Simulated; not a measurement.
# Yb2C2N6H6, PBE: a self-consistent calculation at fixed positions

Program: an electronic-structure code (development build), plane waves with its own PAW datasets. The cell is strained, with displaced atoms. It was generated, and needn't be a real material.

## Input

Lengths are in Å, energies in eV and positions fractional. Keys for the starting density, mixing and convergence are left out.

```yaml
crystal:
  lattice:
    - [2.634688, 4.562724, -0.020962]
    - [-2.711438, 4.60703, -0.026293]
    - [0.006761, -0.034601, 6.782876]
  atoms:
    - { symbol: Yb, position: [0.965542, 0.013634, 0.988729] }
    - { symbol: Yb, position: [0.970886, 0.013752, 0.517317] }
    - { symbol: C, position: [0.354196, 0.34583, 0.250231] }
    - { symbol: C, position: [0.668901, 0.647569, 0.758147] }
    - { symbol: "N", position: [0.300097, 0.117528, 0.241003] }
    - { symbol: "N", position: [0.904899, 0.411434, 0.748396] }
    - { symbol: "N", position: [0.619897, 0.314376, 0.267734] }
    - { symbol: "N", position: [0.666396, 0.937991, 0.749702] }
    - { symbol: "N", position: [0.075679, 0.603774, 0.253696] }
    - { symbol: "N", position: [0.396706, 0.683004, 0.76696] }
    - { symbol: H, position: [0.51804, 0.880229, 0.253802] }
    - { symbol: H, position: [0.083446, 0.402882, 0.741337] }
    - { symbol: H, position: [0.575984, 0.526408, 0.249918] }
    - { symbol: H, position: [0.488924, 0.085712, 0.75261] }
    - { symbol: H, position: [0.918078, 0.544408, 0.25583] }
    - { symbol: H, position: [0.404276, 0.503341, 0.757191] }
kpoints:
  mp_grid: { grid: [4, 4, 3], shift: [0.5, 0.0, 0.0] }
magnetization:
  spin_polarized: false
scf:
  occupations: { method: fermi_dirac }
  lower_state_search: "off"
hamiltonian:
  pseudopotentials: { kind: paw }
  xc: pbe
basis:
  ecutwfc: 420
```

## Result

- Free energy: -30495.9539 eV per cell, -1905.9971 eV per atom (its zero depends on the PAW datasets)
- Energy extrapolated to zero smearing: -30495.9031 eV per cell
- Valence electrons: 92
- k-points at the start of the run: 24
- Spin: not polarised

Electrons near each atom are the smooth valence density's integral over a sphere (radii in Å: Yb 1.40, C 1.06, N 1.02, H 0.66). The spheres may overlap, only waves up to 11 Å⁻¹ are summed, and the values aren't ionic charges.

| Atom | Electrons |
|---|---|
| Yb 1 | 22.08 |
| Yb 2 | 22.09 |
| C 3 | 5.02 |
| C 4 | 5.09 |
| N 5 | 5.14 |
| N 6 | 5.67 |
| N 7 | 5.43 |
| N 8 | 5.35 |
| N 9 | 5.26 |
| N 10 | 5.48 |
| H 11 | 0.70 |
| H 12 | 1.17 |
| H 13 | 0.93 |
| H 14 | 1.28 |
| H 15 | 0.96 |
| H 16 | 1.13 |

Long-wave Fourier components of the smooth valence density, as its integral over the cell times exp(-iG·r), in electrons:

| h k l | d, Å | Re | Im |
|---|---|---|---|
| 0 0 1 | 6.783 | 0.28 | 3.87 |
| 0 1 0 | 4.652 | 31.6 | -4.35 |
| 1 0 0 | 4.585 | 31.7 | 8.57 |
| 1 1 0 | 4.584 | 32.9 | 4.37 |
| 0 1 -1 | 3.849 | 9.92 | -3.24 |
| 0 1 1 | 3.824 | -9.29 | 4.71 |
| 1 1 -1 | 3.816 | -9.55 | -3.33 |
| 1 0 -1 | 3.805 | 9.51 | -2.34 |
| 1 0 1 | 3.792 | -10.3 | 2.19 |
| 1 1 1 | 3.780 | 9.18 | 3.30 |
| 0 0 2 | 3.391 | 3.73 | 0.32 |
| 0 1 -2 | 2.749 | 37.0 | 0.27 |
| 1 1 -2 | 2.740 | 35.2 | 3.29 |
| 0 1 2 | 2.732 | 35.6 | -4.12 |

This state isn't known to be the ground state.
